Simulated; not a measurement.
# Zn2Pd, a composed functional: a self-consistent calculation at fixed positions

Program: an electronic-structure code (development build), plane waves with its own PAW datasets. The cell is a known structure type with other elements put in, at an estimated volume. It was generated, and needn't be a real material.

## Input

Lengths are in Å, energies in eV and positions fractional. Keys for the starting density, mixing and convergence are left out.

```yaml
crystal:
  lattice:
    - [4.043459, 0.0, 0.0]
    - [0.0, 4.043459, 0.0]
    - [0.0, 0.0, 2.513035]
  atoms:
    - { symbol: Zn, position: [0.0, 0.5, 0.5] }
    - { symbol: Zn, position: [0.5, 0.0, 0.5] }
    - { symbol: Pd, position: [0.0, 0.0, 0.0] }
kpoints:
  mp_grid: { grid: [3, 3, 5], shift: [0, 0, 0] }
magnetization:
  spin_polarized: false
scf:
  occupations: { method: fermi_dirac, width: 0.1254 }
hamiltonian:
  pseudopotentials: { kind: paw }
  xc:
    exchange: pbe
    correlation: pbe
    exx: { coeff: 0.187, omega: 0.255 }
basis:
  ecutwfc: 420
```

## Result

The hybrid ran on the mesh above. Its free energy and density were then corrected to a 5×5×7 mesh, by adding the change that a PBE run showed between the two meshes.

- Free energy: -13612.4049 eV per cell, -4537.4683 eV per atom (its zero depends on the PAW datasets)
- Valence electrons: 42
- k-points at the start of the run: 9
- Spin: not polarised

Electrons near each atom are the smooth valence density's integral over a sphere (radii in Å: Zn 1.40, Pd 1.40). The spheres may overlap, only waves up to 11 Å⁻¹ are summed, and the values aren't ionic charges.

| Atom | Electrons |
|---|---|
| Zn 1 | 11.89 |
| Zn 2 | 11.89 |
| Pd 3 | 18.15 |

Long-wave Fourier components of the smooth valence density, as the integral over the cell of the density times exp(-iG·r), in electrons:

| h k l | d, Å | Re | Im |
|---|---|---|---|
| 0 1 0 | 4.043 | 14.1 | 0.00 |
| 1 0 0 | 4.043 | 14.1 | 0.00 |
| 1 1 0 | 2.859 | -5.27 | 0.00 |
| 1 -1 0 | 2.859 | -5.27 | 0.00 |
| 0 0 1 | 2.513 | -5.19 | 0.00 |
| 0 1 1 | 2.134 | 8.04 | 0.00 |
| 0 1 -1 | 2.134 | 8.04 | 0.00 |
| 1 0 1 | 2.134 | 8.04 | 0.00 |
| 1 0 -1 | 2.134 | 8.04 | 0.00 |
| 0 2 0 | 2.022 | 20.4 | 0.00 |
| 2 0 0 | 2.022 | 20.4 | 0.00 |
| 1 1 1 | 1.888 | 18.9 | 0.00 |
| 1 1 -1 | 1.888 | 18.9 | 0.00 |
| 1 -1 1 | 1.888 | 18.9 | 0.00 |

This state isn't known to be the ground state.
